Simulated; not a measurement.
# Cs2PbCl6, a composed functional: a self-consistent calculation at fixed positions

Program: an electronic-structure code (development build), plane waves with its own PAW datasets. The cell is strained, with displaced atoms. It was generated, and needn't be a real material.

## Input

Lengths are in Å, energies in eV and positions fractional. Keys for the starting density, mixing and convergence are left out.

```yaml
crystal:
  lattice:
    - [0.075218, 5.379409, 5.251399]
    - [5.222791, 0.118013, 5.208604]
    - [5.260274, 5.374097, 0.080529]
  atoms:
    - { symbol: Cs, position: [0.245062, 0.255251, 0.252073] }
    - { symbol: Cs, position: [0.725115, 0.756012, 0.757493] }
    - { symbol: Pb, position: [0.000433, 0.981765, 0.011795] }
    - { symbol: Cl, position: [0.759687, 0.236898, 0.268378] }
    - { symbol: Cl, position: [0.248387, 0.733867, 0.245225] }
    - { symbol: Cl, position: [0.242416, 0.772854, 0.770677] }
    - { symbol: Cl, position: [0.770067, 0.241079, 0.74323] }
    - { symbol: Cl, position: [0.256092, 0.222813, 0.750171] }
    - { symbol: Cl, position: [0.739974, 0.734335, 0.275516] }
kpoints:
  mp_grid: { grid: [3, 3, 3], shift: [0.0, 0.0, 0.5] }
magnetization:
  spin_polarized: false
scf:
  occupations: { method: fermi_dirac }
  lower_state_search: "off"
hamiltonian:
  pseudopotentials: { kind: paw }
  xc: { exchange: { pbe: 0.25, b88: 0.75 }, correlation: lyp }
basis:
  ecutwfc: 420
```

## Result

- Free energy: -29804.3851 eV per cell, -3311.5983 eV per atom (its zero depends on the PAW datasets)
- Energy extrapolated to zero smearing: -29804.3844 eV per cell
- Valence electrons: 74
- k-points at the start of the run: 14
- Spin: not polarised

Electrons near each atom are the smooth valence density's integral over a sphere (radii in Å: Cs 1.40, Pb 1.40, Cl 1.28). The spheres may overlap, only waves up to 11 Å⁻¹ are summed, and the values aren't ionic charges.

| Atom | Electrons |
|---|---|
| Cs 1 | 6.68 |
| Cs 2 | 6.68 |
| Pb 3 | 11.97 |
| Cl 4 | 6.14 |
| Cl 5 | 6.19 |
| Cl 6 | 6.26 |
| Cl 7 | 6.16 |
| Cl 8 | 6.19 |
| Cl 9 | 6.15 |

Long-wave Fourier components of the smooth valence density, as the integral over the cell of the density times exp(-iG·r), in electrons:

| h k l | d, Å | Re | Im |
|---|---|---|---|
| 1 1 1 | 6.151 | 14.7 | 0.38 |
| 1 0 0 | 6.035 | 11.5 | -0.15 |
| 0 0 1 | 6.026 | 10.7 | -0.79 |
| 0 1 0 | 5.971 | 12.9 | 1.24 |
| 1 0 1 | 5.316 | 9.97 | -3.60 |
| 0 1 1 | 5.203 | 10.2 | 4.81 |
| 1 1 0 | 5.189 | 10.1 | -1.32 |
| 1 1 2 | 3.759 | 8.75 | 1.22 |
| 2 1 1 | 3.757 | 8.27 | -0.84 |
| 1 2 1 | 3.687 | 8.56 | 2.37 |
| 1 -1 0 | 3.679 | 8.21 | -0.01 |
| 0 1 -1 | 3.670 | 8.10 | 0.14 |
| 1 0 -1 | 3.661 | 8.14 | -1.02 |
| 2 1 2 | 3.234 | 7.04 | -0.49 |

This state isn't known to be the ground state.
